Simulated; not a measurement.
# LaBi2O4Br, HSE06: a self-consistent calculation at fixed positions

Program: an electronic-structure code (development build), plane waves with its own PAW datasets. The cell is a known structure type with other elements put in, then strained and with its atoms displaced. It was generated, and needn't be a real material.

## Input

Lengths are in Å, energies in eV and positions fractional. Keys for the starting density, mixing and convergence are left out.

```yaml
crystal:
  lattice:
    - [3.888978, 0.00353, -0.00592]
    - [0.00353, 3.93342, -0.026731]
    - [-0.014287, -0.064512, 9.532154]
  atoms:
    - { symbol: La, position: [0.017872, 0.015952, 0.997449] }
    - { symbol: Bi, position: [0.506991, 0.524797, 0.734458] }
    - { symbol: Bi, position: [0.489551, 0.492732, 0.270856] }
    - { symbol: O, position: [0.493831, 0.00517, 0.841661] }
    - { symbol: O, position: [0.999577, 0.5051, 0.851843] }
    - { symbol: O, position: [0.485911, 0.993698, 0.155062] }
    - { symbol: O, position: [0.992375, 0.50011, 0.157513] }
    - { symbol: Br, position: [0.020098, 0.001059, 0.504601] }
kpoints:
  mp_grid: { grid: [4, 4, 1], shift: [0, 0, 0] }
magnetization:
  spin_polarized: false
scf:
  occupations: { method: fermi_dirac, width: 0.0681 }
hamiltonian:
  pseudopotentials: { kind: paw }
  xc: hse06
basis:
  ecutwfc: 420
```

## Result

The hybrid ran on the mesh above. Its free energy and density were then corrected to a 5×5×2 mesh, by adding the change that a PBE run showed between the two meshes.

- Free energy: -36114.3149 eV per cell, -4514.2894 eV per atom (its zero depends on the PAW datasets)
- Valence electrons: 72
- k-points at the start of the run: 10
- Spin: not polarised

Electrons near each atom are the smooth valence density's integral over a sphere (radii in Å: La 1.40, Bi 1.40, O 0.95, Br 1.40). The spheres may overlap, only waves up to 11 Å⁻¹ are summed, and the values aren't ionic charges.

| Atom | Electrons |
|---|---|
| La 1 | 8.30 |
| Bi 2 | 12.70 |
| Bi 3 | 12.67 |
| O 4 | 5.76 |
| O 5 | 5.75 |
| O 6 | 5.73 |
| O 7 | 5.74 |
| Br 8 | 6.08 |

Long-wave Fourier components of the smooth valence density, as its integral over the cell times exp(-iG·r), in electrons:

| h k l | d, Å | Re | Im |
|---|---|---|---|
| 0 0 1 | 9.531 | 13.4 | 0.25 |
| 0 0 2 | 4.766 | -17.5 | 0.76 |
| 0 1 0 | 3.933 | -9.33 | 0.66 |
| 1 0 0 | 3.889 | -9.43 | -1.79 |
| 0 1 -1 | 3.653 | 5.19 | -0.97 |
| 0 1 1 | 3.619 | 1.88 | 0.04 |
| 1 0 -1 | 3.605 | 4.94 | -0.18 |
| 1 0 1 | 3.597 | 2.96 | -0.37 |
| 0 0 3 | 3.177 | -11.5 | 0.73 |
| 0 1 -2 | 3.054 | 21.6 | -0.49 |
| 1 0 -2 | 3.018 | 22.5 | -0.23 |
| 0 1 2 | 3.014 | 22.3 | -2.13 |
| 1 0 2 | 3.009 | 22.8 | -0.82 |
| 1 1 0 | 2.768 | 2.74 | -2.35 |

This state isn't known to be the ground state.
